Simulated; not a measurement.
# Fe2Se8Lu4, r2SCAN: a self-consistent calculation at fixed positions

Program: an electronic-structure code (development build), plane waves with its own PAW datasets. The cell is a known structure type with other elements put in, at an estimated volume. It was generated, and needn't be a real material.

## Input

Lengths are in Å, energies in eV and positions fractional. Keys for the starting density, mixing and convergence are left out.

```yaml
crystal:
  lattice:
    - [0.0, 5.612248, 5.612248]
    - [5.612248, 0.0, 5.612248]
    - [5.612248, 5.612248, 0.0]
  atoms:
    - { symbol: Fe, position: [0.0, 0.0, 0.0] }
    - { symbol: Fe, position: [0.25, 0.25, 0.25] }
    - { symbol: Se, position: [0.376, 0.376, 0.376] }
    - { symbol: Se, position: [0.378, 0.874, 0.874] }
    - { symbol: Se, position: [0.376, 0.376, 0.872] }
    - { symbol: Se, position: [0.874, 0.378, 0.874] }
    - { symbol: Se, position: [0.872, 0.376, 0.376] }
    - { symbol: Se, position: [0.874, 0.874, 0.874] }
    - { symbol: Se, position: [0.376, 0.872, 0.376] }
    - { symbol: Se, position: [0.874, 0.874, 0.378] }
    - { symbol: Lu, position: [0.625, 0.625, 0.625] }
    - { symbol: Lu, position: [0.125, 0.625, 0.625] }
    - { symbol: Lu, position: [0.625, 0.625, 0.125] }
    - { symbol: Lu, position: [0.625, 0.125, 0.625] }
kpoints:
  mp_grid: { grid: [3, 3, 3], shift: [0.0, 0.0, 0.0] }
magnetization:
  spin_polarized: false
scf:
  occupations: { method: fermi_dirac }
  lower_state_search: "off"
hamiltonian:
  pseudopotentials: { kind: paw }
  xc: r2scan
basis:
  ecutwfc: 500
```

## Result

- Free energy: -111788.1995 eV per cell, -7984.8714 eV per atom (its zero depends on the PAW datasets)
- Energy extrapolated to zero smearing: -111787.9547 eV per cell
- Valence electrons: 260
- k-points at the start of the run: 4
- Spin: not polarised

Electrons near each atom are the smooth valence density's integral over a sphere (radii in Å: Fe 1.40, Se 1.40, Lu 1.40). The spheres may overlap, only waves up to 11 Å⁻¹ are summed, and the values aren't ionic charges.

| Atom | Electrons |
|---|---|
| Fe 1 | 15.38 |
| Fe 2 | 15.38 |
| Se 3 | 15.17 |
| Se 4 | 15.17 |
| Se 5 | 15.17 |
| Se 6 | 15.17 |
| Se 7 | 15.17 |
| Se 8 | 15.17 |
| Se 9 | 15.17 |
| Se 10 | 15.17 |
| Lu 11 | 22.83 |
| Lu 12 | 22.83 |
| Lu 13 | 22.83 |
| Lu 14 | 22.83 |

Long-wave Fourier components of the smooth valence density, as its integral over the cell times exp(-iG·r), in electrons:

| h k l | d, Å | Re | Im |
|---|---|---|---|
| 0 0 1 | 6.481 | -17.9 | 17.9 |
| 0 1 0 | 6.481 | -17.9 | 17.9 |
| 1 0 0 | 6.481 | -17.9 | 17.9 |
| 1 1 1 | 6.481 | -17.9 | -17.9 |
| 0 1 -1 | 3.969 | 25.7 | 0.00 |
| 1 0 -1 | 3.969 | 25.7 | 0.00 |
| 1 1 2 | 3.969 | 25.7 | 0.00 |
| 1 -1 0 | 3.969 | 25.7 | 0.00 |
| 1 2 1 | 3.969 | 25.7 | 0.00 |
| 2 1 1 | 3.969 | 25.7 | 0.00 |
| 0 1 2 | 3.384 | 37.7 | 37.7 |
| 0 2 1 | 3.384 | 37.7 | 37.7 |
| 1 0 2 | 3.384 | 37.7 | 37.7 |
| 1 -1 1 | 3.384 | 37.7 | -37.7 |

This state isn't known to be the ground state.
